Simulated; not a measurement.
# S2CuAl, r2SCAN: a self-consistent calculation at fixed positions

Program: an electronic-structure code (development build), plane waves with its own PAW datasets. The cell is a known structure type with other elements put in, then strained and with its atoms displaced. It was generated, and needn't be a real material.

## Input

Lengths are in Å, energies in eV and positions fractional. Keys for the starting density, mixing and convergence are left out.

```yaml
crystal:
  lattice:
    - [1.658101, 2.889539, -0.007856]
    - [-1.766383, 2.952055, 0.001128]
    - [0.020023, -1.954144, 6.102165]
  atoms:
    - { symbol: S, position: [0.741998, 0.771307, 0.217799] }
    - { symbol: S, position: [0.260492, 0.237098, 0.760086] }
    - { symbol: Cu, position: [0.798959, 0.865795, 0.556485] }
    - { symbol: Al, position: [0.967791, 0.98985, 0.997054] }
kpoints:
  mp_grid: { grid: [6, 6, 3], shift: [0.0, 0.5, 0.5] }
magnetization:
  spin_polarized: true
scf:
  occupations: { method: fermi_dirac }
hamiltonian:
  pseudopotentials: { kind: paw }
  xc: r2scan
basis:
  ecutwfc: 500
```

## Result

- Free energy: -8986.1362 eV per cell, -2246.5341 eV per atom (its zero depends on the PAW datasets)
- Energy extrapolated to zero smearing: -8986.1362 eV per cell
- Valence electrons: 34
- k-points at the start of the run: 54
- Spin: collinear, with every site's spin moment under 0.01 μB

Electrons near each atom are the smooth valence density's integral over a sphere (radii in Å: S 1.32, Cu 1.40, Al 1.40). The spheres may overlap, only waves up to 11 Å⁻¹ are summed, and the values aren't ionic charges.

| Atom | Electrons |
|---|---|
| S 1 | 5.72 |
| S 2 | 5.74 |
| Cu 3 | 19.01 |
| Al 4 | 2.47 |

Long-wave Fourier components of the smooth valence density, as the integral over the cell of the density times exp(-iG·r), in electrons:

| h k l | d, Å | Re | Im |
|---|---|---|---|
| 0 0 1 | 6.100 | -13.3 | 6.19 |
| 0 0 2 | 3.050 | 6.39 | -10.3 |
| 0 1 0 | 2.963 | 10.7 | 10.8 |
| 1 1 -1 | 2.884 | 10.6 | -8.82 |
| 1 0 0 | 2.868 | 4.35 | 13.7 |
| 0 1 -1 | 2.849 | -9.54 | -12.8 |
| 1 1 0 | 2.779 | -11.5 | 12.4 |
| 1 0 -1 | 2.775 | -3.62 | -13.6 |
| 0 1 1 | 2.513 | -7.98 | -6.07 |
| 1 1 -2 | 2.464 | -9.18 | 3.67 |
| 1 0 1 | 2.447 | -4.66 | -10.1 |
| 0 1 -2 | 2.317 | -0.94 | 12.9 |
| 1 0 -2 | 2.282 | -5.62 | 11.7 |
| 1 1 1 | 2.280 | 1.92 | -12.3 |

This state isn't known to be the ground state.
